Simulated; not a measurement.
# PSr, PBE: a self-consistent calculation at fixed positions

Program: an electronic-structure code (development build), plane waves with its own PAW datasets. The cell is a known structure type with other elements put in, then strained and with its atoms displaced. It was generated, and needn't be a real material.

## Input

Lengths are in Å, energies in eV and positions fractional. Keys for the starting density, mixing and convergence are left out.

```yaml
crystal:
  lattice:
    - [0.005322, 2.989703, 3.093371]
    - [2.953897, -0.014348, 3.113041]
    - [2.871673, 2.927149, 0.067876]
  atoms:
    - { symbol: P, position: [0.989714, 0.030093, 0.948201] }
    - { symbol: Sr, position: [0.281883, 0.235111, 0.187399] }
kpoints:
  mp_grid: { grid: [5, 5, 5], shift: [0.5, 0.0, 0.0] }
magnetization:
  spin_polarized: false
scf:
  occupations: { method: fermi_dirac }
  lower_state_search: "off"
hamiltonian:
  pseudopotentials: { kind: paw }
  xc: pbe
basis:
  ecutwfc: 420
```

## Result

- Free energy: -4298.8754 eV per cell, -2149.4377 eV per atom (its zero depends on the PAW datasets)
- Energy extrapolated to zero smearing: -4298.8315 eV per cell
- Valence electrons: 15
- k-points at the start of the run: 63
- Spin: not polarised

Electrons near each atom are the smooth valence density's integral over a sphere (radii in Å: P 1.39, Sr 1.40). The spheres may overlap, only waves up to 11 Å⁻¹ are summed, and the values aren't ionic charges.

| Atom | Electrons |
|---|---|
| P 1 | 4.65 |
| Sr 2 | 8.43 |

Long-wave Fourier components of the smooth valence density, as its integral over the cell times exp(-iG·r), in electrons:

| h k l | d, Å | Re | Im |
|---|---|---|---|
| 0 1 0 | 3.486 | 2.96 | -5.94 |
| 1 1 1 | 3.460 | 0.90 | 5.69 |
| 1 0 0 | 3.455 | 1.41 | -5.11 |
| 0 0 1 | 3.358 | 4.25 | -4.09 |
| 1 1 0 | 3.068 | -2.89 | 0.27 |
| 1 0 1 | 2.965 | -2.92 | -0.22 |
| 0 1 1 | 2.908 | -2.34 | -1.88 |
| 2 1 1 | 2.150 | 3.22 | 0.38 |
| 1 2 1 | 2.143 | 3.04 | 1.02 |
| 0 1 -1 | 2.114 | 2.93 | -1.03 |
| 1 -1 0 | 2.104 | 2.94 | -0.64 |
| 1 0 -1 | 2.080 | 2.51 | -1.54 |
| 1 1 2 | 2.049 | 2.24 | 1.76 |
| 2 2 1 | 1.854 | 0.42 | -1.83 |

This state isn't known to be the ground state.
